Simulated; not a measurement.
# Sr2Cu3S2O2, PBE: a self-consistent calculation at fixed positions

Program: an electronic-structure code (development build), plane waves with its own PAW datasets. The cell is strained, with displaced atoms. It was generated, and needn't be a real material.

## Input

Lengths are in Å, energies in eV and positions fractional. Keys for the starting density, mixing and convergence are left out.

```yaml
crystal:
  lattice:
    - [0.060347, 3.882306, -0.04441]
    - [3.917167, 0.060347, -0.124666]
    - [2.278437, 2.07452, -9.141493]
  atoms:
    - { symbol: Sr, position: [0.599793, 0.615812, 0.825578] }
    - { symbol: Sr, position: [0.398797, 0.423387, 0.187294] }
    - { symbol: Cu, position: [0.031621, 0.038187, 0.982513] }
    - { symbol: S, position: [0.173118, 0.201829, 0.652725] }
    - { symbol: S, position: [0.84893, 0.819691, 0.326291] }
    - { symbol: Cu, position: [0.24598, 0.772623, 0.475092] }
    - { symbol: Cu, position: [0.715124, 0.208074, 0.510424] }
    - { symbol: O, position: [0.000912, 0.50691, 0.001845] }
    - { symbol: O, position: [0.470974, 0.990023, 0.003821] }
kpoints:
  mp_grid: { grid: [5, 5, 2], shift: [0.0, 0.0, 0.5] }
magnetization:
  spin_polarized: false
scf:
  occupations: { method: fermi_dirac }
  lower_state_search: "off"
hamiltonian:
  pseudopotentials: { kind: paw }
  xc: pbe
basis:
  ecutwfc: 420
```

## Result

- Free energy: -29909.1223 eV per cell, -3323.2358 eV per atom (its zero depends on the PAW datasets)
- Energy extrapolated to zero smearing: -29909.0963 eV per cell
- Valence electrons: 101
- k-points at the start of the run: 25
- Spin: not polarised

Electrons near each atom are the smooth valence density's integral over a sphere (radii in Å: Sr 1.40, Cu 1.40, S 1.32, O 0.95). The spheres may overlap, only waves up to 11 Å⁻¹ are summed, and the values aren't ionic charges.

| Atom | Electrons |
|---|---|
| Sr 1 | 8.17 |
| Sr 2 | 8.14 |
| Cu 3 | 19.35 |
| S 4 | 5.46 |
| S 5 | 5.46 |
| Cu 6 | 18.64 |
| Cu 7 | 18.62 |
| O 8 | 5.69 |
| O 9 | 5.73 |

Long-wave Fourier components of the smooth valence density, as its integral over the cell times exp(-iG·r), in electrons:

| h k l | d, Å | Re | Im |
|---|---|---|---|
| 0 0 1 | 9.042 | -4.67 | -0.55 |
| 0 0 2 | 4.521 | 46.8 | 6.38 |
| 0 1 1 | 3.873 | 7.11 | -0.20 |
| 1 0 1 | 3.811 | 8.32 | -2.01 |
| 1 0 0 | 3.777 | 6.79 | -4.77 |
| 0 1 0 | 3.773 | 14.7 | -1.80 |
| 0 1 2 | 3.379 | 9.28 | -0.60 |
| 1 0 2 | 3.295 | 13.4 | -0.07 |
| 1 0 -1 | 3.231 | 16.6 | -4.12 |
| 0 1 -1 | 3.189 | 0.65 | -4.08 |
| 0 0 3 | 3.014 | -8.31 | 2.63 |
| 1 1 1 | 2.796 | -9.23 | -13.2 |
| 0 1 3 | 2.743 | 26.8 | 0.61 |
| 1 1 2 | 2.718 | 34.1 | 3.15 |

This state isn't known to be the ground state.
